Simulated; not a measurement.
# Sc2Fe2O6, revPBE +U: a self-consistent calculation at fixed positions

Program: an electronic-structure code (development build), plane waves with its own PAW datasets. The cell matches entry 4122825 of the Crystallography Open Database, at 1.047 times its volume per atom.

## Input

Lengths are in Å, energies in eV and positions fractional. Keys for the starting density, mixing and convergence are left out.

```yaml
crystal:
  lattice:
    - [2.638371, 4.569791, 0.0]
    - [-2.638371, 4.569791, 0.0]
    - [0.0, -3.046524, 4.716889]
  atoms:
    - { symbol: Sc, position: [0.2105, 0.2105, 0.6315] }
    - { symbol: Sc, position: [0.7105, 0.7105, 0.1315] }
    - { symbol: Fe, position: [0.0, 0.0, 0.0], spin: 4.0 }
    - { symbol: Fe, position: [0.5, 0.5, 0.5], spin: 4.0 }
    - { symbol: O, position: [0.1205, 0.3997, 0.3135] }
    - { symbol: O, position: [0.7933, 0.1205, 0.3135] }
    - { symbol: O, position: [0.3997, 0.7933, 0.3135] }
    - { symbol: O, position: [0.2933, 0.8997, 0.8135] }
    - { symbol: O, position: [0.8997, 0.6205, 0.8135] }
    - { symbol: O, position: [0.6205, 0.2933, 0.8135] }
kpoints:
  mp_grid: { grid: [4, 4, 4], shift: [0.0, 0.0, 0.5] }
magnetization:
  spin_polarized: true
scf:
  occupations: { method: fermi_dirac }
hamiltonian:
  pseudopotentials: { kind: paw }
  xc: revpbe
  hubbard:
    projectors: all-electron-ortho-atomic
    sites: [{ species: Fe, l: d, u_eff: 2.84 }]
    double_counting: amf
total_charge: 2
basis:
  ecutwfc: 420
```

## Result

- Free energy: -16685.9110 eV per cell, -1668.5911 eV per atom (its zero depends on the PAW datasets)
- Energy extrapolated to zero smearing: -16685.9065 eV per cell
- Valence electrons: 88
- k-points at the start of the run: 32 (the crystal's symmetry wasn't imposed)
- Spin: collinear
- Total spin moment of the cell: about 4.0 μB

Electrons near each atom are the smooth valence density's integral over a sphere (radii in Å: Sc 1.40, Fe 1.40, O 0.95). The spheres may overlap, only waves up to 11 Å⁻¹ are summed, and the values aren't ionic charges. The spin moments are the program's own, from other spheres that don't overlap.

| Atom | Electrons | Spin moment, μB |
|---|---|---|
| Sc 1 | 9.74 | 0.01 |
| Sc 2 | 9.74 | 0.01 |
| Fe 3 | 15.46 | 1.53 |
| Fe 4 | 15.46 | 1.53 |
| O 5 | 5.58 | 0.09 |
| O 6 | 5.58 | 0.09 |
| O 7 | 5.58 | 0.09 |
| O 8 | 5.58 | 0.09 |
| O 9 | 5.58 | 0.09 |
| O 10 | 5.58 | 0.09 |

Long-wave Fourier components of the smooth valence density, as its integral over the cell times exp(-iG·r), in electrons:

| h k l | d, Å | Re | Im |
|---|---|---|---|
| 1 1 0 | 3.839 | 14.1 | -10.1 |
| 0 1 -1 | 3.839 | 14.1 | 10.1 |
| 1 0 -1 | 3.839 | 14.1 | 10.1 |
| 0 1 1 | 2.797 | 24.7 | 9.50 |
| 1 0 1 | 2.797 | 24.7 | 9.50 |
| 1 1 -2 | 2.797 | 24.7 | -9.51 |
| 1 -1 0 | 2.638 | 20.2 | 0.00 |
| 1 2 -1 | 2.638 | 20.1 | 0.00 |
| 2 1 -1 | 2.638 | 20.1 | 0.00 |
| 0 1 -2 | 2.406 | -0.11 | 0.00 |
| 1 0 -2 | 2.406 | 0.11 | 0.00 |
| 0 0 2 | 2.358 | 3.18 | 5.69 |
| 1 2 0 | 2.303 | 16.4 | -6.88 |
| 2 1 0 | 2.303 | -16.4 | 6.88 |

This state isn't known to be the ground state.
